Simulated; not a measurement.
# W, a composed functional: a self-consistent calculation at fixed positions

Program: an electronic-structure code (development build), plane waves with its own PAW datasets. The cell matches entry 9006488 of the Crystallography Open Database, at 1.031 times its volume per atom.

## Input

Lengths are in Å, energies in eV and positions fractional. Keys for the starting density, mixing and convergence are left out.

```yaml
crystal:
  lattice:
    - [-1.60294001, 1.60294001, 1.60294001]
    - [1.60294001, -1.60294001, 1.60294001]
    - [1.60294001, 1.60294001, -1.60294001]
  atoms:
    - { symbol: W, position: [0.0, 0.0, 0.0] }
kpoints:
  mp_grid: { grid: [8, 8, 8], shift: [0.0, 0.0, 0.0] }
magnetization:
  spin_polarized: false
scf:
  occupations: { method: fermi_dirac }
  lower_state_search: "off"
hamiltonian:
  pseudopotentials: { kind: paw }
  xc: { exchange: { rpw86: 0.87, rpbe: 0.13 }, correlation: lyp }
basis:
  ecutwfc: 420
```

## Result

- Free energy: -10437.3694 eV per cell, -10437.3694 eV per atom (its zero depends on the PAW datasets)
- Energy extrapolated to zero smearing: -10437.3650 eV per cell
- Valence electrons: 14
- k-points at the start of the run: 29
- Spin: not polarised

Electrons near each atom are the smooth valence density's integral over a sphere (radii in Å: W 1.40). The spheres may overlap, only waves up to 11 Å⁻¹ are summed, and the values aren't ionic charges.

| Atom | Electrons |
|---|---|
| W 1 | 12.59 |

Long-wave Fourier components of the smooth valence density, as its integral over the cell times exp(-iG·r), in electrons:

| h k l | d, Å | Re | Im |
|---|---|---|---|
| 0 0 1 | 2.267 | 4.89 | 0.00 |
| 0 1 0 | 2.267 | 4.89 | 0.00 |
| 0 1 -1 | 2.267 | 4.89 | 0.00 |
| 1 0 0 | 2.267 | 4.89 | 0.00 |
| 1 0 -1 | 2.267 | 4.89 | 0.00 |
| 1 -1 0 | 2.267 | 4.89 | 0.00 |
| 1 1 -1 | 1.603 | 2.20 | 0.00 |
| 1 -1 1 | 1.603 | 2.20 | 0.00 |
| 1 -1 -1 | 1.603 | 2.20 | 0.00 |
| 0 1 1 | 1.309 | 1.06 | 0.00 |
| 0 1 -2 | 1.309 | 1.06 | 0.00 |
| 0 2 -1 | 1.309 | 1.06 | 0.00 |
| 1 0 1 | 1.309 | 1.06 | 0.00 |
| 1 0 -2 | 1.309 | 1.06 | 0.00 |

This state isn't known to be the ground state.
